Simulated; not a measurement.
# Ba2, PBE: a self-consistent calculation at fixed positions

Program: an electronic-structure code (development build), plane waves with its own PAW datasets. The system is an isolated atom, molecule or cluster in a periodic box.

## Input

Lengths are in Å, energies in eV and positions fractional. Keys for the starting density, mixing and convergence are left out.

```yaml
crystal:
  lattice:
    - [9.779902, 0.0, 0.0]
    - [0.0, 10.354659, 0.0]
    - [0.0, 0.0, 9.682791]
  atoms:
    - { symbol: Ba, position: [0.279739, 0.51265, 0.234891] }
    - { symbol: Ba, position: [0.560047, 0.811843, 0.135298] }
kpoints:
  mp_grid: { grid: [1, 1, 1], shift: [0.0, 0.0, 0.0] }
magnetization:
  spin_polarized: false
scf:
  occupations: { method: fermi_dirac }
  lower_state_search: "off"
hamiltonian:
  pseudopotentials: { kind: paw }
  xc: pbe
basis:
  ecutwfc: 420
```

## Result

- Free energy: -11895.6385 eV per cell, -5947.8192 eV per atom (its zero depends on the PAW datasets)
- Energy extrapolated to zero smearing: -11895.4396 eV per cell
- Valence electrons: 20
- k-points at the start of the run: 1
- Spin: not polarised

Electrons near each atom are the smooth valence density's integral over a sphere (radii in Å: Ba 1.40). The spheres may overlap, only waves up to 11 Å⁻¹ are summed, and the values aren't ionic charges.

| Atom | Electrons |
|---|---|
| Ba 1 | 7.28 |
| Ba 2 | 7.28 |

Long-wave Fourier components of the smooth valence density, as its integral over the cell times exp(-iG·r), in electrons:

| h k l | d, Å | Re | Im |
|---|---|---|---|
| 0 1 0 | 10.355 | -5.50 | 8.93 |
| 1 0 0 | 9.780 | -9.74 | -5.36 |
| 0 0 1 | 9.683 | 6.53 | -15.1 |
| 1 1 0 | 7.110 | -3.02 | 1.71 |
| 1 -1 0 | 7.110 | 0.75 | 15.5 |
| 0 1 1 | 7.072 | 7.25 | 10.3 |
| 0 1 -1 | 7.072 | -4.94 | -0.71 |
| 1 0 1 | 6.881 | -10.2 | 7.92 |
| 1 0 -1 | 6.881 | 0.55 | -5.73 |
| 1 1 1 | 5.731 | -0.12 | -1.06 |
| 1 1 -1 | 5.731 | -5.51 | -4.16 |
| 1 -1 1 | 5.731 | 12.1 | 4.55 |
| 1 -1 -1 | 5.731 | -12.0 | 5.90 |
| 0 2 0 | 5.177 | 1.75 | 3.47 |

This state isn't known to be the ground state.
